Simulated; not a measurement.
# Yb2Mn4Sb4, r2SCAN: a self-consistent calculation at fixed positions

Program: an electronic-structure code (development build), plane waves with its own PAW datasets. The cell is a slab in vacuum. It was generated, and needn't be a real material.

## Input

Lengths are in Å, energies in eV and positions fractional. Keys for the starting density, mixing and convergence are left out.

```yaml
crystal:
  lattice:
    - [4.451274, 0.0, 0.0]
    - [2.002397, 8.312747, 0.0]
    - [0.0, 0.0, 14.592665]
  atoms:
    - { symbol: Yb, position: [0.216116, 0.110562, 0.115389] }
    - { symbol: Yb, position: [0.622143, 0.319904, 0.35355] }
    - { symbol: Mn, position: [0.886287, 0.733584, 0.125148] }
    - { symbol: Mn, position: [0.30139, 0.946952, 0.363872] }
    - { symbol: Mn, position: [0.515896, 0.474604, 0.108245] }
    - { symbol: Mn, position: [0.954967, 0.681113, 0.34649] }
    - { symbol: Sb, position: [0.032916, 0.453965, 0.214075] }
    - { symbol: Sb, position: [0.451495, 0.660941, 0.447623] }
    - { symbol: Sb, position: [0.367107, 0.761576, 0.020377] }
    - { symbol: Sb, position: [0.780906, 0.972836, 0.261551] }
kpoints:
  mp_grid: { grid: [4, 2, 1], shift: [0.0, 0.0, 0.0] }
magnetization:
  spin_polarized: false
scf:
  occupations: { method: fermi_dirac, width: 0.1211 }
  lower_state_search: standard
hamiltonian:
  pseudopotentials: { kind: paw }
  xc: r2scan
basis:
  ecutwfc: 500
```

## Result

- Free energy: -69214.6156 eV per cell, -6921.4616 eV per atom (its zero depends on the PAW datasets)
- Energy extrapolated to zero smearing: -69214.0122 eV per cell
- Valence electrons: 168
- k-points at the start of the run: 6
- Spin: not polarised

Electrons near each atom are the smooth valence density's integral over a sphere (radii in Å: Yb 1.40, Mn 1.40, Sb 1.40). The spheres may overlap, only waves up to 11 Å⁻¹ are summed, and the values aren't ionic charges.

| Atom | Electrons |
|---|---|
| Yb 1 | 21.90 |
| Yb 2 | 21.92 |
| Mn 3 | 14.16 |
| Mn 4 | 14.11 |
| Mn 5 | 14.08 |
| Mn 6 | 14.21 |
| Sb 7 | 13.26 |
| Sb 8 | 13.14 |
| Sb 9 | 13.11 |
| Sb 10 | 13.22 |

Long-wave Fourier components of the smooth valence density, as the integral over the cell of the density times exp(-iG·r), in electrons:

| h k l | d, Å | Re | Im |
|---|---|---|---|
| 0 0 1 | 14.593 | 10.0 | -112 |
| 0 1 0 | 8.313 | -6.36 | 18.9 |
| 0 0 2 | 7.296 | -9.18 | -0.48 |
| 0 1 1 | 7.223 | 6.18 | 3.18 |
| 0 1 -1 | 7.223 | 4.13 | -1.43 |
| 0 1 2 | 5.484 | -8.83 | 19.6 |
| 0 1 -2 | 5.484 | 0.66 | 20.4 |
| 0 0 3 | 4.864 | 15.1 | -48.0 |
| 1 0 0 | 4.327 | -10.0 | -7.45 |
| 1 1 0 | 4.270 | 9.86 | -9.21 |
| 0 1 3 | 4.198 | 16.2 | 9.39 |
| 0 1 -3 | 4.198 | 0.22 | 0.18 |
| 0 2 0 | 4.156 | -3.37 | -3.03 |
| 1 0 1 | 4.149 | 14.2 | -21.6 |

This state isn't known to be the ground state. Spin polarisation was switched off, and a magnetic state may lie much lower.
